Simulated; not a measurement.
# C2Sn5As2, PBE: a self-consistent calculation at fixed positions

Program: an electronic-structure code (development build), plane waves with its own PAW datasets. The cell is a crystal's, with a point defect. It was generated, and needn't be a real material.

## Input

Lengths are in Å, energies in eV and positions fractional. Keys for the starting density, mixing and convergence are left out.

```yaml
crystal:
  lattice:
    - [3.592628, 0.005953, -0.013572]
    - [1.786665, -5.716502, -0.005752]
    - [0.033406, 0.00157, -8.832011]
  atoms:
    - { symbol: C, position: [0.50446, 0.999689, 0.981373] }
    - { symbol: C, position: [0.497414, 0.997639, 0.503752] }
    - { symbol: Sn, position: [0.123064, 0.733877, 0.953141] }
    - { symbol: Sn, position: [0.893066, 0.273901, 0.446922] }
    - { symbol: Sn, position: [0.900835, 0.274797, 0.058716] }
    - { symbol: Sn, position: [0.134456, 0.741397, 0.55973] }
    - { symbol: As, position: [0.754801, 0.465852, 0.746301] }
    - { symbol: As, position: [0.266028, 0.508805, 0.262357] }
    - { symbol: Sn, position: [0.558483, 0.902714, 0.264831] }
kpoints:
  mp_grid: { grid: [5, 3, 2], shift: [0.0, 0.5, 0.5] }
magnetization:
  spin_polarized: true
scf:
  occupations: { method: fermi_dirac }
hamiltonian:
  pseudopotentials: { kind: paw }
  xc: pbe
total_charge: 1
basis:
  ecutwfc: 420
```

## Result

- Free energy: -40338.8895 eV per cell, -4482.0988 eV per atom (its zero depends on the PAW datasets)
- Energy extrapolated to zero smearing: -40338.8271 eV per cell
- Valence electrons: 107
- k-points at the start of the run: 15
- Spin: collinear, with every site's spin moment under 0.01 μB

Electrons near each atom are the smooth valence density's integral over a sphere (radii in Å: C 1.06, Sn 1.40, As 1.40). The spheres may overlap, only waves up to 11 Å⁻¹ are summed, and the values aren't ionic charges.

| Atom | Electrons |
|---|---|
| C 1 | 3.40 |
| C 2 | 3.56 |
| Sn 3 | 12.16 |
| Sn 4 | 12.21 |
| Sn 5 | 12.15 |
| Sn 6 | 12.18 |
| As 7 | 13.80 |
| As 8 | 14.09 |
| Sn 9 | 12.27 |

Long-wave Fourier components of the smooth valence density, as its integral over the cell times exp(-iG·r), in electrons:

| h k l | d, Å | Re | Im |
|---|---|---|---|
| 0 0 1 | 8.832 | -2.47 | -12.7 |
| 0 1 0 | 5.720 | -15.0 | 4.85 |
| 0 1 -1 | 4.801 | 4.77 | 7.32 |
| 0 1 1 | 4.800 | -5.08 | -7.75 |
| 0 0 2 | 4.416 | 4.03 | 1.94 |
| 0 1 -2 | 3.496 | 16.7 | -3.50 |
| 0 1 2 | 3.495 | 15.8 | -2.30 |
| 1 0 0 | 3.431 | 12.1 | 1.18 |
| 1 1 0 | 3.424 | 10.0 | -4.60 |
| 1 0 1 | 3.206 | -8.54 | 8.30 |
| 1 1 1 | 3.200 | 8.81 | 9.58 |
| 1 0 -1 | 3.190 | 11.7 | -7.78 |
| 1 1 -1 | 3.185 | -9.48 | -8.62 |
| 0 0 3 | 2.944 | 5.93 | 7.90 |

This state isn't known to be the ground state.
